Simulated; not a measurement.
# Hg2La2Cs2Se6, a composed functional: a self-consistent calculation at fixed positions

Program: an electronic-structure code (development build), plane waves with its own PAW datasets. The cell is a slab in vacuum. It was generated, and needn't be a real material.

## Input

Lengths are in Å, energies in eV and positions fractional. Keys for the starting density, mixing and convergence are left out.

```yaml
crystal:
  lattice:
    - [8.238139, 0.0, 0.0]
    - [1.177502, -4.279221, 0.0]
    - [0.0, 0.0, 26.31874133]
  atoms:
    - { symbol: Hg, position: [0.088899, 0.459104, 0.32673824] }
    - { symbol: Hg, position: [0.911676, 0.537047, 0.54288643] }
    - { symbol: La, position: [0.995669, 0.999172, 0.43349438] }
    - { symbol: La, position: [0.006264, 0.997078, 0.65139376] }
    - { symbol: Cs, position: [0.51007, 0.743633, 0.325502] }
    - { symbol: Cs, position: [0.487416, 0.257755, 0.54156436] }
    - { symbol: Se, position: [0.254352, 0.353671, 0.41034174] }
    - { symbol: Se, position: [0.749095, 0.614267, 0.6287862] }
    - { symbol: Se, position: [0.74646, 0.628871, 0.45409783] }
    - { symbol: Se, position: [0.261117, 0.352484, 0.67703623] }
    - { symbol: Se, position: [0.8679, 0.0578, 0.32296377] }
    - { symbol: Se, position: [0.126991, 0.926136, 0.54254039] }
kpoints:
  mp_grid: { grid: [3, 4, 1], shift: [0.5, 0.0, 0.0] }
magnetization:
  spin_polarized: false
scf:
  occupations: { method: fermi_dirac }
  lower_state_search: "off"
hamiltonian:
  pseudopotentials: { kind: paw }
  xc:
    exchange: { pbe: { weight: 1.0, kappa: 0.964, mu: 0.1789 } }
    correlation: pbesol
efield:
  axis: 3
  dipole_correction: true
  amplitude: -0.185
basis:
  ecutwfc: 420
```

## Result

- Free energy: -84010.3271 eV per cell, -7000.8606 eV per atom (its zero depends on the PAW datasets)
- Energy extrapolated to zero smearing: -84010.2420 eV per cell
- Valence electrons: 176
- k-points at the start of the run: 7
- Spin: not polarised

Electrons near each atom are the smooth valence density's integral over a sphere (radii in Å: Hg 1.40, La 1.40, Cs 1.40, Se 1.40). The spheres may overlap, only waves up to 11 Å⁻¹ are summed, and the values aren't ionic charges.

| Atom | Electrons |
|---|---|
| Hg 1 | 18.54 |
| Hg 2 | 18.59 |
| La 3 | 8.16 |
| La 4 | 8.13 |
| Cs 5 | 6.69 |
| Cs 6 | 6.69 |
| Se 7 | 15.03 |
| Se 8 | 15.00 |
| Se 9 | 15.02 |
| Se 10 | 14.87 |
| Se 11 | 14.92 |
| Se 12 | 15.03 |

Long-wave Fourier components of the smooth valence density, as its integral over the cell times exp(-iG·r), in electrons:

| h k l | d, Å | Re | Im |
|---|---|---|---|
| 0 0 1 | 26.319 | -126 | -10.7 |
| 0 0 2 | 13.159 | 25.1 | 5.59 |
| 0 0 3 | 8.773 | 36.8 | 10.2 |
| 1 0 0 | 7.943 | 53.7 | -0.02 |
| 1 0 1 | 7.604 | -37.1 | -13.1 |
| 1 0 -1 | 7.604 | -40.4 | 4.24 |
| 1 0 2 | 6.800 | 14.2 | 15.7 |
| 1 0 -2 | 6.800 | 2.61 | 7.98 |
| 0 0 4 | 6.580 | -22.8 | -17.8 |
| 1 0 3 | 5.888 | -5.86 | -0.10 |
| 1 0 -3 | 5.888 | 24.7 | -23.8 |
| 0 0 5 | 5.264 | -21.4 | 9.25 |
| 1 0 4 | 5.067 | 7.68 | -18.7 |
| 1 0 -4 | 5.067 | -13.9 | 26.4 |

This state isn't known to be the ground state.
